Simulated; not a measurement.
# Rh4Lu2, r2SCANh: a self-consistent calculation at fixed positions

Program: an electronic-structure code (development build), plane waves with its own PAW datasets. The cell matches entry 1523661 of the Crystallography Open Database, at 1.056 times its volume per atom.

## Input

Lengths are in Å, energies in eV and positions fractional. Keys for the starting density, mixing and convergence are left out.

```yaml
crystal:
  lattice:
    - [0.0, 3.744368, 3.744368]
    - [3.744368, 0.0, 3.744368]
    - [3.744368, 3.744368, 0.0]
  atoms:
    - { symbol: Rh, position: [0.625, 0.625, 0.625] }
    - { symbol: Rh, position: [0.125, 0.625, 0.625] }
    - { symbol: Rh, position: [0.625, 0.625, 0.125] }
    - { symbol: Rh, position: [0.625, 0.125, 0.625] }
    - { symbol: Lu, position: [0.0, 0.0, 0.0] }
    - { symbol: Lu, position: [0.25, 0.25, 0.25] }
kpoints:
  mp_grid: { grid: [3, 3, 3], shift: [0, 0, 0] }
magnetization:
  spin_polarized: false
scf:
  occupations: { method: fermi_dirac, width: 0.102 }
hamiltonian:
  pseudopotentials: { kind: paw }
  xc: r2scanh
basis:
  ecutwfc: 500
```

## Result

The hybrid ran on the mesh above. Its free energy and density were then corrected to a 4×4×4 mesh, by adding the change that an r2SCAN run showed between the two meshes.

- Free energy: -55146.7387 eV per cell, -9191.1231 eV per atom (its zero depends on the PAW datasets)
- Valence electrons: 118
- k-points at the start of the run: 4
- Spin: not polarised

Electrons near each atom are the smooth valence density's integral over a sphere (radii in Å: Rh 1.40, Lu 1.40). The spheres may overlap, only waves up to 11 Å⁻¹ are summed, and the values aren't ionic charges.

| Atom | Electrons |
|---|---|
| Rh 1 | 16.45 |
| Rh 2 | 16.45 |
| Rh 3 | 16.45 |
| Rh 4 | 16.45 |
| Lu 5 | 22.88 |
| Lu 6 | 22.88 |

Long-wave Fourier components of the smooth valence density, as the integral over the cell of the density times exp(-iG·r), in electrons:

| h k l | d, Å | Re | Im |
|---|---|---|---|
| 0 0 1 | 4.324 | 1.22 | -1.22 |
| 0 1 0 | 4.324 | 1.22 | -1.22 |
| 1 0 0 | 4.324 | 1.22 | -1.22 |
| 1 1 1 | 4.324 | 1.22 | 1.22 |
| 0 1 -1 | 2.648 | 31.6 | 0.00 |
| 1 0 -1 | 2.648 | 31.6 | 0.00 |
| 1 1 2 | 2.648 | 31.6 | 0.00 |
| 1 2 1 | 2.648 | 31.6 | 0.00 |
| 1 -1 0 | 2.648 | 31.6 | 0.00 |
| 2 1 1 | 2.648 | 31.6 | 0.00 |
| 0 1 2 | 2.258 | 25.3 | 25.3 |
| 0 2 1 | 2.258 | 25.3 | 25.3 |
| 1 0 2 | 2.258 | 25.3 | 25.3 |
| 1 1 -1 | 2.258 | 25.3 | -25.3 |

This state isn't known to be the ground state.
